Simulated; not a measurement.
# Gd2Bi4O8I2, r2SCAN: a self-consistent calculation at fixed positions

Program: an electronic-structure code (development build), plane waves with its own PAW datasets. The cell is a slab in vacuum. It was generated, and needn't be a real material.

## Input

Lengths are in Å, energies in eV and positions fractional. Keys for the starting density, mixing and convergence are left out.

```yaml
crystal:
  lattice:
    - [3.834795, 0.0, 0.0]
    - [-0.108496, -9.663023, 0.0]
    - [0.0, 0.0, 17.058004]
  atoms:
    - { symbol: Gd, position: [0.984548, 0.008007, 0.196242] }
    - { symbol: Gd, position: [0.934948, 0.02467, 0.414194] }
    - { symbol: Bi, position: [0.527322, 0.77052, 0.064752] }
    - { symbol: Bi, position: [0.562248, 0.751586, 0.289261] }
    - { symbol: Bi, position: [0.427955, 0.257899, 0.050285] }
    - { symbol: Bi, position: [0.467063, 0.260676, 0.309454] }
    - { symbol: O, position: [0.44742, 0.836034, 0.184558] }
    - { symbol: O, position: [0.41454, 0.843999, 0.42978] }
    - { symbol: O, position: [0.006929, 0.862918, 0.070713] }
    - { symbol: O, position: [0.976347, 0.856239, 0.287145] }
    - { symbol: O, position: [0.429747, 0.117564, 0.178393] }
    - { symbol: O, position: [0.532782, 0.158773, 0.411844] }
    - { symbol: O, position: [0.077824, 0.147469, 0.056528] }
    - { symbol: O, position: [0.958491, 0.149693, 0.29005] }
    - { symbol: I, position: [0.001444, 0.528098, 0.170044] }
    - { symbol: I, position: [0.022912, 0.516778, 0.398513] }
kpoints:
  mp_grid: { grid: [5, 2, 1], shift: [0.5, 0.0, 0.0] }
magnetization:
  spin_polarized: false
scf:
  occupations: { method: fermi_dirac }
  lower_state_search: standard
hamiltonian:
  pseudopotentials: { kind: paw }
  xc: r2scan
basis:
  ecutwfc: 500
```

## Result

- Free energy: -87924.5305 eV per cell, -5495.2832 eV per atom (its zero depends on the PAW datasets)
- Energy extrapolated to zero smearing: -87924.3393 eV per cell
- Valence electrons: 178
- k-points at the start of the run: 6
- Spin: not polarised

Electrons near each atom are the smooth valence density's integral over a sphere (radii in Å: Gd 1.40, Bi 1.40, O 0.95, I 1.40). The spheres may overlap, only waves up to 11 Å⁻¹ are summed, and the values aren't ionic charges.

| Atom | Electrons |
|---|---|
| Gd 1 | 16.18 |
| Gd 2 | 15.86 |
| Bi 3 | 12.81 |
| Bi 4 | 13.13 |
| Bi 5 | 13.34 |
| Bi 6 | 12.81 |
| O 7 | 5.79 |
| O 8 | 5.45 |
| O 9 | 5.71 |
| O 10 | 5.88 |
| O 11 | 5.70 |
| O 12 | 5.79 |
| O 13 | 5.88 |
| O 14 | 5.79 |
| I 15 | 15.09 |
| I 16 | 15.07 |

Long-wave Fourier components of the smooth valence density, as its integral over the cell times exp(-iG·r), in electrons:

| h k l | d, Å | Re | Im |
|---|---|---|---|
| 0 0 1 | 17.058 | 6.16 | -121 |
| 0 1 0 | 9.663 | 30.1 | 1.87 |
| 0 0 2 | 8.529 | -14.0 | 1.67 |
| 0 1 1 | 8.408 | 4.30 | -17.4 |
| 0 1 -1 | 8.408 | -3.12 | 22.7 |
| 0 1 2 | 6.394 | 5.65 | -6.93 |
| 0 1 -2 | 6.394 | -10.9 | -4.02 |
| 0 0 3 | 5.686 | 8.22 | -37.0 |
| 0 1 3 | 4.901 | -6.49 | -11.6 |
| 0 1 -3 | 4.901 | 0.23 | -9.26 |
| 0 2 0 | 4.832 | -2.38 | -7.75 |
| 0 2 1 | 4.649 | -29.4 | 2.56 |
| 0 2 -1 | 4.649 | -16.3 | 7.96 |
| 0 0 4 | 4.264 | -11.6 | 4.30 |

This state isn't known to be the ground state.
